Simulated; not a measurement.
# In2HgRe4Sn, r2SCAN: a self-consistent calculation at fixed positions

Program: an electronic-structure code (development build), plane waves with its own PAW datasets. The cell is a crystal's, with a point defect. It was generated, and needn't be a real material.

## Input

Lengths are in Å, energies in eV and positions fractional. Keys for the starting density, mixing and convergence are left out.

```yaml
crystal:
  lattice:
    - [0.071089, 5.631686, 0.163221]
    - [5.538633, 0.071089, 0.025401]
    - [2.779464, 2.688193, -5.837843]
  atoms:
    - { symbol: In, position: [0.766658, 0.276081, 0.498763] }
    - { symbol: Hg, position: [0.986041, 0.002092, 0.003341] }
    - { symbol: Re, position: [0.374937, 0.430664, 0.715246] }
    - { symbol: Re, position: [0.601387, 0.132593, 0.265425] }
    - { symbol: Re, position: [0.909754, 0.877832, 0.729763] }
    - { symbol: Re, position: [0.114357, 0.639892, 0.268403] }
    - { symbol: In, position: [0.511959, 0.493852, 0.00658] }
    - { symbol: Sn, position: [0.06606, 0.208304, 0.187991] }
kpoints:
  mp_grid: { grid: [4, 4, 3], shift: [0.5, 0.5, 0.0] }
magnetization:
  spin_polarized: false
scf:
  occupations: { method: fermi_dirac }
  lower_state_search: "off"
hamiltonian:
  pseudopotentials: { kind: paw }
  xc: r2scan
basis:
  ecutwfc: 500
```

## Result

- Free energy: -74586.7191 eV per cell, -9323.3399 eV per atom (its zero depends on the PAW datasets)
- Energy extrapolated to zero smearing: -74586.4797 eV per cell
- Valence electrons: 120
- k-points at the start of the run: 24
- Spin: not polarised

Electrons near each atom are the smooth valence density's integral over a sphere (radii in Å: In 1.40, Hg 1.40, Re 1.40, Sn 1.40). The spheres may overlap, only waves up to 11 Å⁻¹ are summed, and the values aren't ionic charges.

| Atom | Electrons |
|---|---|
| In 1 | 12.36 |
| Hg 2 | 19.43 |
| Re 3 | 13.36 |
| Re 4 | 13.83 |
| Re 5 | 13.45 |
| Re 6 | 13.66 |
| In 7 | 12.18 |
| Sn 8 | 13.19 |

Long-wave Fourier components of the smooth valence density, as its integral over the cell times exp(-iG·r), in electrons:

| h k l | d, Å | Re | Im |
|---|---|---|---|
| 0 0 1 | 5.925 | 14.9 | -12.1 |
| 1 0 0 | 5.195 | 18.7 | 5.48 |
| 0 1 0 | 5.032 | 5.52 | -18.2 |
| 0 1 1 | 5.002 | -2.69 | 0.43 |
| 1 0 1 | 4.973 | 6.52 | -15.6 |
| 1 1 1 | 3.996 | 5.76 | 1.19 |
| 1 -1 0 | 3.897 | 20.2 | 5.42 |
| 1 1 0 | 3.385 | 33.3 | 25.6 |
| 1 0 -1 | 3.321 | 9.86 | -1.17 |
| 1 -1 -1 | 3.307 | 28.8 | -25.7 |
| 1 1 2 | 3.245 | 21.7 | -30.6 |
| 0 1 -1 | 3.228 | 18.3 | 7.87 |
| 1 -1 1 | 3.207 | 31.9 | 31.6 |
| 0 1 2 | 3.204 | -3.08 | -5.06 |

This state isn't known to be the ground state.
